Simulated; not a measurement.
# HSiGaSr, r2SCAN: a self-consistent calculation at fixed positions

Program: an electronic-structure code (development build), plane waves with its own PAW datasets. The cell is a known structure type with other elements put in, at an estimated volume. It was generated, and needn't be a real material.

## Input

Lengths are in Å, energies in eV and positions fractional. Keys for the starting density, mixing and convergence are left out.

```yaml
crystal:
  lattice:
    - [4.263608, 0.0, 0.0]
    - [-2.131804, 3.692396, 0.0]
    - [0.0, 0.0, 4.963631]
  atoms:
    - { symbol: H, position: [0.6667, 0.3333, 0.925] }
    - { symbol: Si, position: [0.3333, 0.6667, 0.4337] }
    - { symbol: Ga, position: [0.6667, 0.3333, 0.5568] }
    - { symbol: Sr, position: [0.0, 0.0, 0.0] }
kpoints:
  mp_grid: { grid: [5, 5, 4], shift: [0.0, 0.0, 0.5] }
magnetization:
  spin_polarized: false
scf:
  occupations: { method: fermi_dirac }
  lower_state_search: "off"
hamiltonian:
  pseudopotentials: { kind: paw }
  xc: r2scan
basis:
  ecutwfc: 500
```

## Result

- Free energy: -8002.3226 eV per cell, -2000.5807 eV per atom (its zero depends on the PAW datasets)
- Energy extrapolated to zero smearing: -8002.3222 eV per cell
- Valence electrons: 28
- k-points at the start of the run: 30
- Spin: not polarised

Electrons near each atom are the smooth valence density's integral over a sphere (radii in Å: H 0.66, Si 1.40, Ga 1.40, Sr 1.40). The spheres may overlap, only waves up to 11 Å⁻¹ are summed, and the values aren't ionic charges.

| Atom | Electrons |
|---|---|
| H 1 | 0.68 |
| Si 2 | 3.28 |
| Ga 3 | 12.14 |
| Sr 4 | 8.03 |

Long-wave Fourier components of the smooth valence density, as its integral over the cell times exp(-iG·r), in electrons:

| h k l | d, Å | Re | Im |
|---|---|---|---|
| 0 0 1 | 4.964 | -4.87 | 3.23 |
| 0 1 0 | 3.692 | -0.68 | -7.84 |
| 1 0 0 | 3.692 | -0.68 | 7.84 |
| 1 -1 0 | 3.692 | -0.69 | -7.84 |
| 0 1 1 | 2.963 | 12.3 | 4.44 |
| 0 1 -1 | 2.963 | 5.50 | 7.46 |
| 1 0 1 | 2.963 | 5.50 | -7.46 |
| 1 0 -1 | 2.963 | 12.3 | -4.44 |
| 1 -1 1 | 2.963 | 12.3 | 4.44 |
| 1 -1 -1 | 2.963 | 5.50 | 7.46 |
| 0 0 2 | 2.482 | 10.4 | -4.50 |
| 1 1 0 | 2.132 | 10.5 | 0.00 |
| 1 -2 0 | 2.132 | 10.5 | 0.00 |
| 2 -1 0 | 2.132 | 10.5 | 0.00 |

This state isn't known to be the ground state.
